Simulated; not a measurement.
# Cu2Na2, PBE: a self-consistent calculation at fixed positions

Program: an electronic-structure code (development build), plane waves with its own PAW datasets. The cell is a known structure type with other elements put in, at an estimated volume. It was generated, and needn't be a real material.

## Input

Lengths are in Å, energies in eV and positions fractional. Keys for the starting density, mixing and convergence are left out.

```yaml
crystal:
  lattice:
    - [0.0, 5.1430585, 5.1430585]
    - [2.57152925, 0.0, 2.57152925]
    - [2.57152925, 2.57152925, 0.0]
  atoms:
    - { symbol: Cu, position: [0.0, 0.0, 0.0], spin: 1, spin_axis: [0.44948, -0.10503, 0.88709] }
    - { symbol: Cu, position: [0.5, 0.0, 0.0], spin: 1, spin_axis: [-0.45393, -0.7684, -0.45112] }
    - { symbol: Na, position: [0.25, 0.5, 0.5] }
    - { symbol: Na, position: [0.75, 0.5, 0.5] }
kpoints:
  mp_grid: { grid: [3, 6, 6], shift: [0.0, 0.0, 0.0] }
magnetization:
  noncollinear: true
  spin_orbit: false
scf:
  occupations: { method: fermi_dirac }
hamiltonian:
  pseudopotentials: { kind: paw }
  xc: pbe
basis:
  ecutwfc: 420
```

## Result

- Free energy: -16219.8407 eV per cell, -4054.9602 eV per atom (its zero depends on the PAW datasets)
- Energy extrapolated to zero smearing: -16219.8264 eV per cell
- Valence electrons: 56
- k-points at the start of the run: 16
- Spin: spinor wavefunctions, with every site's spin moment under 0.01 μB

Electrons near each atom are the smooth valence density's integral over a sphere (radii in Å: Cu 1.40, Na 1.40). The spheres may overlap, only waves up to 11 Å⁻¹ are summed, and the values aren't ionic charges.

| Atom | Electrons |
|---|---|
| Cu 1 | 18.25 |
| Cu 2 | 18.25 |
| Na 3 | 8.70 |
| Na 4 | 8.70 |

Long-wave Fourier components of the smooth valence density, as its integral over the cell times exp(-iG·r), in electrons:

| h k l | d, Å | Re | Im |
|---|---|---|---|
| 0 0 1 | 2.969 | 15.8 | 0.00 |
| 0 1 0 | 2.969 | 15.8 | 0.00 |
| 2 0 0 | 2.969 | 15.8 | 0.00 |
| 2 1 1 | 2.969 | 15.8 | 0.00 |
| 0 1 1 | 2.571 | 39.3 | 0.00 |
| 2 0 1 | 2.571 | 39.3 | 0.00 |
| 2 1 0 | 2.571 | 39.3 | 0.00 |
| 0 1 -1 | 1.818 | 30.9 | 0.00 |
| 2 0 -1 | 1.818 | 30.9 | 0.00 |
| 2 1 2 | 1.818 | 30.9 | 0.00 |
| 2 2 1 | 1.818 | 30.9 | 0.00 |
| 2 -1 0 | 1.818 | 30.9 | 0.00 |
| 4 1 1 | 1.818 | 30.9 | 0.00 |
| 0 1 2 | 1.551 | 9.63 | 0.00 |

This state isn't known to be the ground state.
